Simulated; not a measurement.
# PPbLi2, PBE: a self-consistent calculation at fixed positions

Program: an electronic-structure code (development build), plane waves with its own PAW datasets. The cell is a known structure type with other elements put in, then strained and with its atoms displaced. It was generated, and needn't be a real material.

## Input

Lengths are in Å, energies in eV and positions fractional. Keys for the starting density, mixing and convergence are left out.

```yaml
crystal:
  lattice:
    - [-0.083972, 3.458734, 3.658296]
    - [3.413192, 0.030591, 3.543733]
    - [3.349281, 3.28026, 0.094502]
  atoms:
    - { symbol: P, position: [0.986007, 0.050459, 0.967034] }
    - { symbol: Pb, position: [0.487804, 0.512496, 0.522755] }
    - { symbol: Li, position: [0.24502, 0.265475, 0.256909] }
    - { symbol: Li, position: [0.723521, 0.770593, 0.770447] }
kpoints:
  mp_grid: { grid: [5, 5, 5], shift: [0.5, 0.5, 0.5] }
magnetization:
  spin_polarized: false
scf:
  occupations: { method: methfessel_paxton, width: 0.0689 }
  lower_state_search: "off"
hamiltonian:
  pseudopotentials: { kind: paw }
  xc: pbe
basis:
  ecutwfc: 420
```

## Result

- Free energy: -13072.2739 eV per cell, -3268.0685 eV per atom (its zero depends on the PAW datasets)
- Energy extrapolated to zero smearing: -13072.2737 eV per cell
- Valence electrons: 25
- k-points at the start of the run: 63
- Spin: not polarised

Electrons near each atom are the smooth valence density's integral over a sphere (radii in Å: P 1.39, Pb 1.40, Li 1.40). The spheres may overlap, only waves up to 11 Å⁻¹ are summed, and the values aren't ionic charges.

| Atom | Electrons |
|---|---|
| P 1 | 4.10 |
| Pb 2 | 11.98 |
| Li 3 | 2.61 |
| Li 4 | 2.59 |

Long-wave Fourier components of the smooth valence density, as its integral over the cell times exp(-iG·r), in electrons:

| h k l | d, Å | Re | Im |
|---|---|---|---|
| 1 0 0 | 4.119 | -7.04 | -0.52 |
| 1 1 1 | 3.983 | -6.53 | 1.30 |
| 0 1 0 | 3.943 | -6.66 | -0.15 |
| 0 0 1 | 3.840 | -6.31 | 1.86 |
| 1 1 0 | 3.549 | 7.05 | -0.52 |
| 0 1 1 | 3.421 | 6.69 | -1.33 |
| 1 0 1 | 3.347 | 6.51 | 0.06 |
| 2 1 1 | 2.512 | 10.4 | -0.35 |
| 1 0 -1 | 2.467 | 9.87 | 1.78 |
| 1 2 1 | 2.458 | 9.77 | -2.29 |
| 1 -1 0 | 2.446 | 9.80 | 1.95 |
| 0 1 -1 | 2.365 | 9.38 | -0.11 |
| 1 1 2 | 2.342 | 9.09 | -2.01 |
| 2 1 0 | 2.170 | -4.01 | -0.40 |

This state isn't known to be the ground state.
